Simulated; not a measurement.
# Hg2Pb, r2SCAN: a self-consistent calculation at fixed positions

Program: an electronic-structure code (development build), plane waves with its own PAW datasets. The cell is a known structure type with other elements put in, at an estimated volume. It was generated, and needn't be a real material.

## Input

Lengths are in Å, energies in eV and positions fractional. Keys for the starting density, mixing and convergence are left out.

```yaml
crystal:
  lattice:
    - [2.595827, 4.496102, 0.0]
    - [-2.595827, 4.496102, 0.0]
    - [0.0, 0.0, 3.334881]
  atoms:
    - { symbol: Hg, position: [0.3333, 0.3334, 0.5] }
    - { symbol: Hg, position: [0.6666, 0.6667, 0.5] }
    - { symbol: Pb, position: [0.0, 0.0, 0.0] }
kpoints:
  mp_grid: { grid: [4, 4, 5], shift: [0.0, 0.0, 0.5] }
magnetization:
  spin_polarized: false
scf:
  occupations: { method: fermi_dirac }
  lower_state_search: "off"
hamiltonian:
  pseudopotentials: { kind: paw }
  xc: r2scan
basis:
  ecutwfc: 500
```

## Result

- Free energy: -39576.3839 eV per cell, -13192.1280 eV per atom (its zero depends on the PAW datasets)
- Energy extrapolated to zero smearing: -39576.3613 eV per cell
- Valence electrons: 54
- k-points at the start of the run: 21
- Spin: not polarised

Electrons near each atom are the smooth valence density's integral over a sphere (radii in Å: Hg 1.40, Pb 1.40). The spheres may overlap, only waves up to 11 Å⁻¹ are summed, and the values aren't ionic charges.

| Atom | Electrons |
|---|---|
| Hg 1 | 18.57 |
| Hg 2 | 18.57 |
| Pb 3 | 11.92 |

Long-wave Fourier components of the smooth valence density, as its integral over the cell times exp(-iG·r), in electrons:

| h k l | d, Å | Re | Im |
|---|---|---|---|
| 0 1 0 | 4.496 | -5.77 | 0.01 |
| 1 0 0 | 4.496 | -5.77 | -0.01 |
| 1 1 0 | 4.496 | -5.76 | 0.00 |
| 0 0 1 | 3.335 | -18.9 | 0.00 |
| 0 1 1 | 2.679 | 17.8 | 0.00 |
| 0 1 -1 | 2.679 | 17.8 | 0.00 |
| 1 0 1 | 2.679 | 17.8 | 0.00 |
| 1 0 -1 | 2.679 | 17.8 | 0.00 |
| 1 1 1 | 2.679 | 17.8 | 0.00 |
| 1 1 -1 | 2.679 | 17.8 | 0.00 |
| 1 -1 0 | 2.596 | 28.1 | 0.01 |
| 1 2 0 | 2.596 | 28.1 | -0.01 |
| 2 1 0 | 2.596 | 28.1 | 0.01 |
| 0 2 0 | 2.248 | -3.99 | 0.01 |

This state isn't known to be the ground state.
